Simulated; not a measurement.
# NF3, LC-ωPBE: a self-consistent calculation at fixed positions

Program: an electronic-structure code (development build), plane waves with its own PAW datasets. The system is an isolated atom, molecule or cluster in a periodic box.

## Input

Lengths are in Å, energies in eV and positions fractional. Keys for the starting density, mixing and convergence are left out.

```yaml
crystal:
  lattice:
    - [13.652445, 0.0, 0.0]
    - [0.0, 12.84328, 0.0]
    - [0.0, 0.0, 13.561408]
  atoms:
    - { symbol: "N", position: [0.489881475, 0.492478644, 0.504459385] }
    - { symbol: F, position: [0.567390844, 0.459864837, 0.492769622] }
    - { symbol: F, position: [0.462851191, 0.540135163, 0.56448676] }
    - { symbol: F, position: [0.432609156, 0.485951976, 0.43551324] }
kpoints:
  mp_grid: { grid: [1, 1, 1], shift: [0, 0, 0] }
magnetization:
  spin_polarized: false
scf:
  occupations: { method: fermi_dirac, width: 0.0105 }
hamiltonian:
  pseudopotentials: { kind: paw }
  xc: lc_wpbe
basis:
  ecutwfc: 420
```

## Result

- Free energy: -2798.5117 eV per cell, -699.6279 eV per atom (its zero depends on the PAW datasets)
- Valence electrons: 26
- k-points at the start of the run: 1
- Spin: not polarised

Electrons near each atom are the smooth valence density's integral over a sphere (radii in Å: N 1.02, F 0.96). The spheres may overlap, only waves up to 11 Å⁻¹ are summed, and the values aren't ionic charges.

| Atom | Electrons |
|---|---|
| N 1 | 8.79 |
| F 2 | 7.28 |
| F 3 | 7.48 |
| F 4 | 7.12 |

Long-wave Fourier components of the smooth valence density, as its integral over the cell times exp(-iG·r), in electrons:

| h k l | d, Å | Re | Im |
|---|---|---|---|
| 1 0 0 | 13.652 | -24.2 | -1.94 |
| 0 0 1 | 13.561 | -24.4 | -0.21 |
| 0 1 0 | 12.843 | -25.1 | -0.86 |
| 1 0 1 | 9.621 | 22.3 | 1.56 |
| 1 0 -1 | 9.621 | 23.1 | 1.54 |
| 1 1 0 | 9.355 | 24.1 | 2.62 |
| 1 -1 0 | 9.355 | 22.4 | 1.24 |
| 0 1 1 | 9.325 | 22.6 | 1.21 |
| 0 1 -1 | 9.325 | 24.5 | 0.66 |
| 1 1 1 | 7.700 | -21.4 | -2.17 |
| 1 1 -1 | 7.700 | -24.0 | -2.46 |
| 1 -1 1 | 7.700 | -21.6 | -1.08 |
| 1 -1 -1 | 7.700 | -20.5 | -0.49 |
| 2 0 0 | 6.826 | 19.1 | 3.62 |

This state isn't known to be the ground state.
